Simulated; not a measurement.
# P8V2, BLYP: a self-consistent calculation at fixed positions

Program: an electronic-structure code (development build), plane waves with its own PAW datasets. The cell is strained, with displaced atoms. It was generated, and needn't be a real material.

## Input

Lengths are in Å, energies in eV and positions fractional. Keys for the starting density, mixing and convergence are left out.

```yaml
crystal:
  lattice:
    - [5.288686, 0.026278, 0.039709]
    - [2.616868, -5.543659, -0.006067]
    - [2.064734, -0.015431, -5.704146]
  atoms:
    - { symbol: P, position: [0.502943, 0.536796, 0.812095] }
    - { symbol: P, position: [0.917226, 0.570109, 0.680417] }
    - { symbol: P, position: [0.493781, 0.446961, 0.193361] }
    - { symbol: P, position: [0.054787, 0.434197, 0.304028] }
    - { symbol: V, position: [0.05934, 0.870277, 0.742394] }
    - { symbol: V, position: [0.917548, 0.119775, 0.24601] }
    - { symbol: P, position: [0.375538, 0.801384, 0.349478] }
    - { symbol: P, position: [0.826302, 0.825935, 0.182476] }
    - { symbol: P, position: [0.645315, 0.187939, 0.663085] }
    - { symbol: P, position: [0.166681, 0.183145, 0.816567] }
kpoints:
  mp_grid: { grid: [4, 3, 3], shift: [0.0, 0.5, 0.5] }
magnetization:
  spin_polarized: false
scf:
  occupations: { method: fermi_dirac }
  lower_state_search: "off"
hamiltonian:
  pseudopotentials: { kind: paw }
  xc: blyp
basis:
  ecutwfc: 420
```

## Result

- Free energy: -11917.5707 eV per cell, -1191.7571 eV per atom (its zero depends on the PAW datasets)
- Energy extrapolated to zero smearing: -11917.4807 eV per cell
- Valence electrons: 66
- k-points at the start of the run: 19
- Spin: not polarised

Electrons near each atom are the smooth valence density's integral over a sphere (radii in Å: P 1.39, V 1.40). The spheres may overlap, only waves up to 11 Å⁻¹ are summed, and the values aren't ionic charges.

| Atom | Electrons |
|---|---|
| P 1 | 4.96 |
| P 2 | 4.85 |
| P 3 | 4.88 |
| P 4 | 4.78 |
| V 5 | 12.50 |
| V 6 | 12.57 |
| P 7 | 4.70 |
| P 8 | 4.82 |
| P 9 | 4.79 |
| P 10 | 4.61 |

Long-wave Fourier components of the smooth valence density, as its integral over the cell times exp(-iG·r), in electrons:

| h k l | d, Å | Re | Im |
|---|---|---|---|
| 0 0 1 | 5.719 | -1.43 | -0.02 |
| 0 1 0 | 5.556 | 8.09 | 0.22 |
| 1 0 0 | 4.570 | 17.3 | 2.18 |
| 1 1 0 | 4.528 | 18.7 | 1.90 |
| 1 0 1 | 4.250 | 6.42 | 0.69 |
| 1 1 1 | 4.238 | -3.89 | -0.15 |
| 0 1 1 | 4.003 | -8.94 | -1.26 |
| 0 1 -1 | 3.967 | 8.44 | -0.62 |
| 1 0 -1 | 3.138 | -7.28 | -0.42 |
| 1 1 -1 | 3.116 | 5.15 | 0.49 |
| 1 -1 0 | 2.991 | 6.76 | 0.36 |
| 1 2 0 | 2.956 | 7.33 | 0.96 |
| 1 -1 1 | 2.889 | 22.4 | 1.36 |
| 1 2 1 | 2.877 | -20.2 | -2.64 |

This state isn't known to be the ground state.
